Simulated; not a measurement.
# AlNa3Se6, a composed functional: a self-consistent calculation at fixed positions

Program: an electronic-structure code (development build), plane waves with its own PAW datasets. The cell is a known structure type with other elements put in, at an estimated volume. It was generated, and needn't be a real material.

## Input

Lengths are in Å, energies in eV and positions fractional. Keys for the starting density, mixing and convergence are left out.

```yaml
crystal:
  lattice:
    - [0.0, 6.66128, 0.0]
    - [3.334191, -3.33064, 4.712424]
    - [3.334191, 3.33064, -4.712424]
  atoms:
    - { symbol: Al, position: [0.0, 0.0, 0.0] }
    - { symbol: Na, position: [0.5, 0.5, 0.5] }
    - { symbol: Na, position: [0.7501, 0.2501, 0.7499] }
    - { symbol: Na, position: [0.2499, 0.7499, 0.2501] }
    - { symbol: Se, position: [0.2186, 0.2186, 0.7814] }
    - { symbol: Se, position: [0.7814, 0.7814, 0.2186] }
    - { symbol: Se, position: [0.216, 0.2335, 0.2335] }
    - { symbol: Se, position: [0.784, 0.7665, 0.7665] }
    - { symbol: Se, position: [0.784, 0.2335, 0.2335] }
    - { symbol: Se, position: [0.216, 0.7665, 0.7665] }
kpoints:
  mp_grid: { grid: [2, 2, 2], shift: [0, 0, 0] }
magnetization:
  spin_polarized: false
scf:
  occupations: { method: cold, width: 0.0125 }
hamiltonian:
  pseudopotentials: { kind: paw }
  xc:
    exchange: hjs_pbesol
    correlation: pbesol
    exx: { coeff: 0.258, omega: 0.215 }
basis:
  ecutwfc: 420
```

## Result

The hybrid ran on the mesh above. Its free energy and density were then corrected to a 4×4×4 mesh, by adding the change that a PBEsol run showed between the two meshes.

- Free energy: -37596.8899 eV per cell, -3759.6890 eV per atom (its zero depends on the PAW datasets)
- Valence electrons: 126
- k-points at the start of the run: 5
- Spin: not polarised

Electrons near each atom are the smooth valence density's integral over a sphere (radii in Å: Al 1.40, Na 1.40, Se 1.40). The spheres may overlap, only waves up to 11 Å⁻¹ are summed, and the values aren't ionic charges.

| Atom | Electrons |
|---|---|
| Al 1 | 4.85 |
| Na 2 | 8.72 |
| Na 3 | 8.16 |
| Na 4 | 8.16 |
| Se 5 | 15.13 |
| Se 6 | 15.13 |
| Se 7 | 15.07 |
| Se 8 | 15.07 |
| Se 9 | 15.07 |
| Se 10 | 15.07 |

Long-wave Fourier components of the smooth valence density, as its integral over the cell times exp(-iG·r), in electrons:

| h k l | d, Å | Re | Im |
|---|---|---|---|
| 0 0 1 | 5.444 | 5.16 | 0.00 |
| 0 1 0 | 5.444 | 5.16 | 0.00 |
| 1 0 0 | 5.440 | 11.3 | 0.00 |
| 1 -1 1 | 5.440 | 11.3 | 0.00 |
| 1 -1 0 | 4.713 | 22.3 | 0.00 |
| 1 0 1 | 4.713 | 22.3 | 0.00 |
| 0 1 -1 | 4.712 | 23.0 | 0.00 |
| 0 1 1 | 3.334 | -0.50 | 0.00 |
| 1 0 -1 | 3.332 | 1.20 | 0.00 |
| 1 -2 1 | 3.332 | 1.20 | 0.00 |
| 1 -1 2 | 3.332 | 1.20 | 0.00 |
| 1 1 0 | 3.332 | 1.20 | 0.00 |
| 2 -1 1 | 3.331 | 2.51 | 0.00 |
| 1 0 2 | 2.843 | -10.5 | 0.00 |

This state isn't known to be the ground state.
